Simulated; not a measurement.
# O4S, r2SCAN: a self-consistent calculation at fixed positions

Program: an electronic-structure code (development build), plane waves with its own PAW datasets. The cell is strained, with displaced atoms. It was generated, and needn't be a real material.

## Input

Lengths are in Å, energies in eV and positions fractional. Keys for the starting density, mixing and convergence are left out.

```yaml
crystal:
  lattice:
    - [-0.15957, 3.297587, 3.454663]
    - [3.426264, -0.063833, 3.358926]
    - [3.522338, 3.297924, -0.159908]
  atoms:
    - { symbol: O, position: [0.123654, 0.126224, 0.119833] }
    - { symbol: O, position: [0.637454, 0.113988, 0.12338] }
    - { symbol: O, position: [0.116385, 0.123378, 0.644091] }
    - { symbol: O, position: [0.117671, 0.642826, 0.114766] }
    - { symbol: S, position: [0.001349, 0.999937, 0.002096] }
kpoints:
  mp_grid: { grid: [5, 5, 5], shift: [0.0, 0.0, 0.5] }
magnetization:
  spin_polarized: false
scf:
  occupations: { method: fermi_dirac }
  lower_state_search: "off"
hamiltonian:
  pseudopotentials: { kind: paw }
  xc: r2scan
basis:
  ecutwfc: 500
```

## Result

- Free energy: -3171.4184 eV per cell, -634.2837 eV per atom (its zero depends on the PAW datasets)
- Energy extrapolated to zero smearing: -3171.3174 eV per cell
- Valence electrons: 30
- k-points at the start of the run: 63
- Spin: not polarised

Electrons near each atom are the smooth valence density's integral over a sphere (radii in Å: O 0.95, S 1.32). The spheres may overlap, only waves up to 11 Å⁻¹ are summed, and the values aren't ionic charges.

| Atom | Electrons |
|---|---|
| O 1 | 5.89 |
| O 2 | 5.75 |
| O 3 | 5.79 |
| O 4 | 5.89 |
| S 5 | 10.88 |

Long-wave Fourier components of the smooth valence density, as its integral over the cell times exp(-iG·r), in electrons:

| h k l | d, Å | Re | Im |
|---|---|---|---|
| 0 0 1 | 4.079 | 11.4 | -6.48 |
| 1 0 0 | 4.077 | 11.2 | -6.60 |
| 0 1 0 | 3.942 | 11.0 | -6.50 |
| 1 1 1 | 3.843 | 10.5 | 6.69 |
| 0 1 1 | 3.546 | 4.14 | -0.04 |
| 1 1 0 | 3.479 | 3.50 | -0.03 |
| 1 0 1 | 3.329 | 4.03 | -0.09 |
| 1 0 -1 | 2.579 | 1.83 | -0.49 |
| 1 -1 0 | 2.451 | 1.59 | 0.16 |
| 0 1 -1 | 2.429 | 1.52 | 0.27 |
| 1 1 2 | 2.404 | 1.47 | 0.61 |
| 1 2 1 | 2.398 | 1.42 | 0.38 |
| 2 1 1 | 2.382 | 1.39 | 0.23 |
| 1 -1 -1 | 2.174 | -3.21 | -4.92 |

This state isn't known to be the ground state.
